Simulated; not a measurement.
# Au2Rb2I6, Hartree-Fock: a self-consistent calculation at fixed positions

Program: an electronic-structure code (development build), plane waves with its own PAW datasets. The cell matches entry 2206809 of the Crystallography Open Database, at 1.009 times its volume per atom.

## Input

Lengths are in Å, energies in eV and positions fractional. Keys for the starting density, mixing and convergence are left out.

```yaml
crystal:
  lattice:
    - [3.382231, 3.978411, 5.920379]
    - [3.382231, -3.978411, 5.920379]
    - [8.752303, 0.0, 0.0]
  atoms:
    - { symbol: Au, position: [0.0, 0.0, 0.0] }
    - { symbol: Au, position: [0.5, 0.5, 0.5] }
    - { symbol: Rb, position: [0.7328, 0.7328, 0.7643] }
    - { symbol: Rb, position: [0.2672, 0.2672, 0.2357] }
    - { symbol: I, position: [0.27012, 0.80132, 0.18228] }
    - { symbol: I, position: [0.19868, 0.72988, 0.81772] }
    - { symbol: I, position: [0.72988, 0.19868, 0.81772] }
    - { symbol: I, position: [0.80132, 0.27012, 0.18228] }
    - { symbol: I, position: [0.71716, 0.71716, 0.35074] }
    - { symbol: I, position: [0.28284, 0.28284, 0.64926] }
kpoints:
  mp_grid: { grid: [2, 2, 1], shift: [0, 0, 0] }
magnetization:
  spin_polarized: false
scf:
  occupations: { method: fermi_dirac }
hamiltonian:
  pseudopotentials: { kind: paw }
  xc: hf
basis:
  ecutwfc: 420
```

## Result

The hybrid ran on the mesh above. Its free energy and density were then corrected to a 3×3×3 mesh, by adding the change that a PBE run showed between the two meshes.

- Free energy: -77200.8991 eV per cell, -7720.0899 eV per atom (its zero depends on the PAW datasets)
- Valence electrons: 158
- k-points at the start of the run: 3
- Spin: not polarised

Electrons near each atom are the smooth valence density's integral over a sphere (radii in Å: Au 1.40, Rb 1.40, I 1.40). The spheres may overlap, only waves up to 11 Å⁻¹ are summed, and the values aren't ionic charges.

| Atom | Electrons |
|---|---|
| Au 1 | 17.83 |
| Au 2 | 17.88 |
| Rb 3 | 7.43 |
| Rb 4 | 7.43 |
| I 5 | 15.10 |
| I 6 | 15.10 |
| I 7 | 15.10 |
| I 8 | 15.10 |
| I 9 | 15.17 |
| I 10 | 15.17 |

Long-wave Fourier components of the smooth valence density, as the integral over the cell of the density times exp(-iG·r), in electrons:

| h k l | d, Å | Re | Im |
|---|---|---|---|
| 0 0 1 | 7.600 | 8.46 | 0.00 |
| 0 1 0 | 6.604 | -2.12 | 0.00 |
| 1 0 0 | 6.604 | -2.12 | 0.00 |
| 1 1 1 | 6.483 | 6.94 | 0.00 |
| 1 1 0 | 5.920 | 45.1 | 0.00 |
| 0 1 1 | 5.850 | 46.8 | 0.00 |
| 1 0 1 | 5.850 | 46.8 | 0.00 |
| 0 1 -1 | 4.417 | 27.0 | 0.00 |
| 1 0 -1 | 4.417 | 27.0 | 0.00 |
| 1 1 2 | 4.316 | 10.6 | 0.00 |
| 1 -1 0 | 3.978 | 15.5 | 0.00 |
| 1 2 1 | 3.946 | 12.8 | 0.00 |
| 2 1 1 | 3.946 | 12.8 | 0.00 |
| 1 1 -1 | 3.838 | 54.7 | 0.00 |

This state isn't known to be the ground state.
